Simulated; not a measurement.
# P4Mg2Zn2, a composed functional: a self-consistent calculation at fixed positions

Program: an electronic-structure code (development build), plane waves with its own PAW datasets. The cell is a known structure type with other elements put in, at an estimated volume. It was generated, and needn't be a real material.

## Input

Lengths are in Å, energies in eV and positions fractional. Keys for the starting density, mixing and convergence are left out.

```yaml
crystal:
  lattice:
    - [0.0, 5.736538, 0.0]
    - [5.736538, 0.0, 0.0]
    - [2.868269, 2.868269, -5.061208]
  atoms:
    - { symbol: P, position: [0.375, 0.395, 0.75] }
    - { symbol: P, position: [0.605, 0.125, 0.25] }
    - { symbol: P, position: [0.875, 0.855, 0.75] }
    - { symbol: P, position: [0.145, 0.625, 0.25] }
    - { symbol: Mg, position: [0.5, 0.5, 0.0] }
    - { symbol: Mg, position: [0.25, 0.75, 0.5] }
    - { symbol: Zn, position: [0.0, 0.0, 0.0] }
    - { symbol: Zn, position: [0.75, 0.25, 0.5] }
kpoints:
  mp_grid: { grid: [4, 4, 4], shift: [0.0, 0.0, 0.5] }
magnetization:
  spin_polarized: false
scf:
  occupations: { method: fermi_dirac, width: 0.0106 }
  lower_state_search: "off"
hamiltonian:
  pseudopotentials: { kind: paw }
  xc:
    exchange: { pbe: { weight: 1.0, kappa: 1.284, mu: 0.2093 } }
    correlation: pbesol
basis:
  ecutwfc: 420
```

## Result

- Free energy: -13533.0623 eV per cell, -1691.6328 eV per atom (its zero depends on the PAW datasets)
- Energy extrapolated to zero smearing: -13533.0607 eV per cell
- Valence electrons: 64
- k-points at the start of the run: 11
- Spin: not polarised

Electrons near each atom are the smooth valence density's integral over a sphere (radii in Å: P 1.39, Mg 1.40, Zn 1.40). The spheres may overlap, only waves up to 11 Å⁻¹ are summed, and the values aren't ionic charges.

| Atom | Electrons |
|---|---|
| P 1 | 4.50 |
| P 2 | 4.50 |
| P 3 | 4.50 |
| P 4 | 4.50 |
| Mg 5 | 9.54 |
| Mg 6 | 9.54 |
| Zn 7 | 11.28 |
| Zn 8 | 11.28 |

Long-wave Fourier components of the smooth valence density, as its integral over the cell times exp(-iG·r), in electrons:

| h k l | d, Å | Re | Im |
|---|---|---|---|
| 0 1 0 | 4.991 | 1.14 | -1.14 |
| 0 1 1 | 4.991 | 1.14 | 1.14 |
| 1 0 0 | 4.991 | 1.14 | 1.14 |
| 1 0 1 | 4.991 | 1.14 | -1.14 |
| 1 1 0 | 3.165 | 31.8 | 7.98 |
| 1 -1 1 | 3.165 | 31.8 | 7.98 |
| 1 -1 -1 | 3.165 | 31.8 | -7.98 |
| 1 1 2 | 3.165 | 31.8 | -7.98 |
| 0 1 -1 | 2.908 | 1.51 | 1.51 |
| 1 0 -1 | 2.908 | 1.51 | -1.51 |
| 0 1 2 | 2.908 | 1.51 | -1.51 |
| 1 0 2 | 2.908 | 1.51 | 1.51 |
| 0 2 1 | 2.868 | 24.1 | 0.00 |
| 2 0 1 | 2.868 | 24.1 | 0.00 |

This state isn't known to be the ground state.
